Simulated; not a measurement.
# Os2P4, PBE: a self-consistent calculation at fixed positions

Program: an electronic-structure code (development build), plane waves with its own PAW datasets. The cell matches entry 9009916 of the Crystallography Open Database, at 0.997 times its volume per atom.

## Input

Lengths are in Å, energies in eV and positions fractional. Keys for the starting density, mixing and convergence are left out.

```yaml
crystal:
  lattice:
    - [5.096343, 0.0, 0.0]
    - [0.0, 5.89658, 0.0]
    - [0.0, 0.0, 2.915521]
  atoms:
    - { symbol: Os, position: [0.0, 0.0, 0.0] }
    - { symbol: Os, position: [0.5, 0.5, 0.5] }
    - { symbol: P, position: [0.1634, 0.3723, 0.0] }
    - { symbol: P, position: [0.8366, 0.6277, 0.0] }
    - { symbol: P, position: [0.6634, 0.1277, 0.5] }
    - { symbol: P, position: [0.3366, 0.8723, 0.5] }
kpoints:
  mp_grid: { grid: [4, 3, 6], shift: [0.5, 0.5, 0.0] }
magnetization:
  spin_polarized: false
scf:
  occupations: { method: fermi_dirac }
  lower_state_search: "off"
hamiltonian:
  pseudopotentials: { kind: paw }
  xc: pbe
basis:
  ecutwfc: 420
```

## Result

- Free energy: -25795.0075 eV per cell, -4299.1679 eV per atom (its zero depends on the PAW datasets)
- Energy extrapolated to zero smearing: -25795.0066 eV per cell
- Valence electrons: 52
- k-points at the start of the run: 16
- Spin: not polarised

Electrons near each atom are the smooth valence density's integral over a sphere (radii in Å: Os 1.40, P 1.39). The spheres may overlap, only waves up to 11 Å⁻¹ are summed, and the values aren't ionic charges.

| Atom | Electrons |
|---|---|
| Os 1 | 15.37 |
| Os 2 | 15.37 |
| P 3 | 5.07 |
| P 4 | 5.07 |
| P 5 | 5.07 |
| P 6 | 5.07 |

Long-wave Fourier components of the smooth valence density, as its integral over the cell times exp(-iG·r), in electrons:

| h k l | d, Å | Re | Im |
|---|---|---|---|
| 1 1 0 | 3.856 | 18.6 | 0.00 |
| 1 -1 0 | 3.856 | 18.6 | 0.00 |
| 0 2 0 | 2.948 | 17.5 | 0.00 |
| 0 1 1 | 2.614 | 12.2 | 0.00 |
| 0 1 -1 | 2.614 | 12.2 | 0.00 |
| 1 2 0 | 2.552 | 3.71 | 0.00 |
| 1 -2 0 | 2.552 | -3.71 | 0.00 |
| 2 0 0 | 2.548 | 12.8 | 0.00 |
| 1 0 1 | 2.531 | 17.4 | 0.00 |
| 1 0 -1 | 2.531 | 17.4 | 0.00 |
| 2 1 0 | 2.339 | -2.13 | 0.00 |
| 2 -1 0 | 2.339 | 2.13 | 0.00 |
| 1 1 1 | 2.325 | -1.98 | 0.00 |
| 1 1 -1 | 2.325 | -1.98 | 0.00 |

This state isn't known to be the ground state.
